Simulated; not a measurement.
# Pb2CoTeO6, PBE: a self-consistent calculation at fixed positions

Program: an electronic-structure code (development build), plane waves with its own PAW datasets. The cell matches entry 2002812 of the Crystallography Open Database, at 1.014 times its volume per atom.

## Input

Lengths are in Å, energies in eV and positions fractional. Keys for the starting density, mixing and convergence are left out.

```yaml
crystal:
  lattice:
    - [-2.844015, 2.844015, 4.020837]
    - [2.844015, -2.844015, 4.020837]
    - [2.844015, 2.844015, -4.020837]
  atoms:
    - { symbol: Pb, position: [0.25, 0.75, 0.5] }
    - { symbol: Pb, position: [0.75, 0.25, 0.5] }
    - { symbol: Co, position: [0.0, 0.0, 0.0] }
    - { symbol: Te, position: [0.5, 0.5, 0.0] }
    - { symbol: O, position: [0.26145, 0.26145, 0.5229] }
    - { symbol: O, position: [0.26145, 0.73855, 0.0] }
    - { symbol: O, position: [0.73855, 0.73855, 0.4771] }
    - { symbol: O, position: [0.73855, 0.26145, 0.0] }
    - { symbol: O, position: [0.2596, 0.2596, 0.0] }
    - { symbol: O, position: [0.7404, 0.7404, 0.0] }
kpoints:
  mp_grid: { grid: [4, 4, 5], shift: [0.0, 0.0, 0.0] }
magnetization:
  spin_polarized: false
scf:
  occupations: { method: fermi_dirac }
  lower_state_search: "off"
hamiltonian:
  pseudopotentials: { kind: paw }
  xc: pbe
basis:
  ecutwfc: 420
```

## Result

- Free energy: -39317.1795 eV per cell, -3931.7179 eV per atom (its zero depends on the PAW datasets)
- Energy extrapolated to zero smearing: -39317.1108 eV per cell
- Valence electrons: 97
- k-points at the start of the run: 27
- Spin: not polarised

Electrons near each atom are the smooth valence density's integral over a sphere (radii in Å: Pb 1.40, Co 1.39, Te 1.40, O 0.95). The spheres may overlap, only waves up to 11 Å⁻¹ are summed, and the values aren't ionic charges.

| Atom | Electrons |
|---|---|
| Pb 1 | 11.71 |
| Pb 2 | 11.71 |
| Co 3 | 16.48 |
| Te 4 | 15.37 |
| O 5 | 5.71 |
| O 6 | 5.71 |
| O 7 | 5.71 |
| O 8 | 5.71 |
| O 9 | 5.71 |
| O 10 | 5.71 |

Long-wave Fourier components of the smooth valence density, as its integral over the cell times exp(-iG·r), in electrons:

| h k l | d, Å | Re | Im |
|---|---|---|---|
| 0 1 0 | 4.644 | 0.34 | 0.00 |
| 0 1 -1 | 4.644 | 0.34 | 0.00 |
| 1 0 0 | 4.644 | 0.34 | 0.00 |
| 1 0 -1 | 4.644 | 0.34 | 0.00 |
| 0 0 1 | 4.022 | 16.8 | 0.00 |
| 1 -1 0 | 4.022 | 16.8 | 0.00 |
| 1 1 -1 | 4.021 | 16.7 | 0.00 |
| 1 -1 1 | 2.844 | 26.4 | 0.00 |
| 1 -1 -1 | 2.844 | 26.4 | 0.00 |
| 0 2 -1 | 2.844 | 26.4 | 0.00 |
| 1 1 0 | 2.844 | 26.4 | 0.00 |
| 1 1 -2 | 2.844 | 26.4 | 0.00 |
| 2 0 -1 | 2.844 | 26.4 | 0.00 |
| 0 1 1 | 2.425 | 4.18 | 0.00 |

This state isn't known to be the ground state.
